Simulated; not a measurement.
# S2Na4, a composed functional: a self-consistent calculation at fixed positions

Program: an electronic-structure code (development build), plane waves with its own PAW datasets. The cell is a slab in vacuum. It was generated, and needn't be a real material.

## Input

Lengths are in Å, energies in eV and positions fractional. Keys for the starting density, mixing and convergence are left out.

```yaml
crystal:
  lattice:
    - [4.512087, 0.0, 0.0]
    - [-2.408618, -3.901895, 0.0]
    - [0.0, 0.0, 21.6078532]
  atoms:
    - { symbol: S, position: [0.728148, 0.3442, 0.53664985] }
    - { symbol: S, position: [0.291006, 0.634133, 0.3933755] }
    - { symbol: Na, position: [0.029112, 0.972991, 0.47006442] }
    - { symbol: Na, position: [0.988043, 0.98748, 0.6066245] }
    - { symbol: Na, position: [0.650321, 0.33004, 0.40512305] }
    - { symbol: Na, position: [0.367202, 0.650148, 0.53193671] }
kpoints:
  mp_grid: { grid: [5, 5, 1], shift: [0.0, 0.0, 0.0] }
magnetization:
  spin_polarized: false
scf:
  occupations: { method: fermi_dirac }
  lower_state_search: "off"
hamiltonian:
  pseudopotentials: { kind: paw }
  xc:
    exchange: { pbe: { weight: 1.0, kappa: 0.478, mu: 0.1022 } }
    correlation: pbe
efield:
  axis: 3
  dipole_correction: true
basis:
  ecutwfc: 420
```

## Result

- Free energy: -7636.9121 eV per cell, -1272.8187 eV per atom (its zero depends on the PAW datasets)
- Energy extrapolated to zero smearing: -7636.8760 eV per cell
- Valence electrons: 48
- k-points at the start of the run: 13
- Spin: not polarised

Electrons near each atom are the smooth valence density's integral over a sphere (radii in Å: S 1.32, Na 1.40). The spheres may overlap, only waves up to 11 Å⁻¹ are summed, and the values aren't ionic charges.

| Atom | Electrons |
|---|---|
| S 1 | 5.28 |
| S 2 | 5.19 |
| Na 3 | 8.34 |
| Na 4 | 8.23 |
| Na 5 | 8.48 |
| Na 6 | 8.53 |

Long-wave Fourier components of the smooth valence density, as its integral over the cell times exp(-iG·r), in electrons:

| h k l | d, Å | Re | Im |
|---|---|---|---|
| 0 0 1 | 21.608 | -42.3 | -1.78 |
| 0 0 2 | 10.804 | 27.7 | 2.55 |
| 0 0 3 | 7.203 | -10.5 | -1.82 |
| 0 0 4 | 5.402 | -2.94 | -0.05 |
| 0 0 5 | 4.322 | 8.82 | 2.16 |
| 1 -1 0 | 3.972 | 4.38 | -1.36 |
| 1 -1 1 | 3.906 | -6.79 | 6.20 |
| 1 -1 -1 | 3.906 | -0.90 | -4.33 |
| 0 1 0 | 3.902 | 1.86 | 0.98 |
| 0 1 1 | 3.840 | -3.87 | 3.96 |
| 0 1 -1 | 3.840 | 0.82 | -6.56 |
| 1 0 0 | 3.840 | 3.72 | -0.19 |
| 1 0 1 | 3.780 | -2.43 | 5.47 |
| 1 0 -1 | 3.780 | -3.76 | -4.44 |

This state isn't known to be the ground state.
